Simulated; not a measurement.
# HLiS4Zn, a composed functional: a self-consistent calculation at fixed positions

Program: an electronic-structure code (development build), plane waves with its own PAW datasets. The cell is a known structure type with other elements put in, then strained and with its atoms displaced. It was generated, and needn't be a real material.

## Input

Lengths are in Å, energies in eV and positions fractional. Keys for the starting density, mixing and convergence are left out.

```yaml
crystal:
  lattice:
    - [0.020102, 5.63721, 0.031458]
    - [5.5899, 0.020102, 0.014054]
    - [2.794085, 2.804221, -4.296462]
  atoms:
    - { symbol: H, position: [0.753088, 0.23936, 0.495168] }
    - { symbol: Li, position: [0.495428, 0.500924, 0.989432] }
    - { symbol: S, position: [0.415451, 0.928624, 0.74345] }
    - { symbol: S, position: [0.061701, 0.134196, 0.258779] }
    - { symbol: S, position: [0.854642, 0.345177, 0.732029] }
    - { symbol: S, position: [0.646434, 0.583357, 0.284153] }
    - { symbol: Zn, position: [0.990746, 0.97781, 0.014447] }
kpoints:
  mp_grid: { grid: [4, 4, 4], shift: [0.0, 0.0, 0.5] }
magnetization:
  spin_polarized: false
scf:
  occupations: { method: fermi_dirac }
  lower_state_search: "off"
hamiltonian:
  pseudopotentials: { kind: paw }
  xc: { exchange: r2scan, correlation: pbe }
basis:
  ecutwfc: 500
```

## Result

- Free energy: -7167.6255 eV per cell, -1023.9465 eV per atom (its zero depends on the PAW datasets)
- Energy extrapolated to zero smearing: -7167.5151 eV per cell
- Valence electrons: 40
- k-points at the start of the run: 32
- Spin: not polarised

Electrons near each atom are the smooth valence density's integral over a sphere (radii in Å: H 0.66, Li 1.40, S 1.32, Zn 1.40). The spheres may overlap, only waves up to 11 Å⁻¹ are summed, and the values aren't ionic charges.

| Atom | Electrons |
|---|---|
| H 1 | 0.48 |
| Li 2 | 2.97 |
| S 3 | 5.14 |
| S 4 | 5.17 |
| S 5 | 5.07 |
| S 6 | 5.12 |
| Zn 7 | 11.73 |

Long-wave Fourier components of the smooth valence density, as its integral over the cell times exp(-iG·r), in electrons:

| h k l | d, Å | Re | Im |
|---|---|---|---|
| 1 0 0 | 4.745 | 8.07 | 4.24 |
| 0 1 0 | 4.704 | 8.31 | -2.01 |
| 1 0 1 | 4.697 | 8.47 | -4.68 |
| 0 1 1 | 4.682 | 8.96 | 3.30 |
| 0 0 1 | 4.319 | 9.61 | -0.70 |
| 1 1 1 | 3.983 | 10.2 | 0.03 |
| 1 -1 0 | 3.955 | 10.3 | -0.52 |
| 1 1 0 | 2.945 | 11.0 | -7.50 |
| 1 -1 -1 | 2.923 | 10.1 | 9.31 |
| 1 1 2 | 2.912 | 10.6 | 9.36 |
| 1 -1 1 | 2.910 | 10.4 | -10.3 |
| 2 0 1 | 2.818 | 2.57 | 0.14 |
| 0 2 1 | 2.795 | 2.13 | 1.66 |
| 1 0 -1 | 2.576 | 5.65 | 1.62 |

This state isn't known to be the ground state.
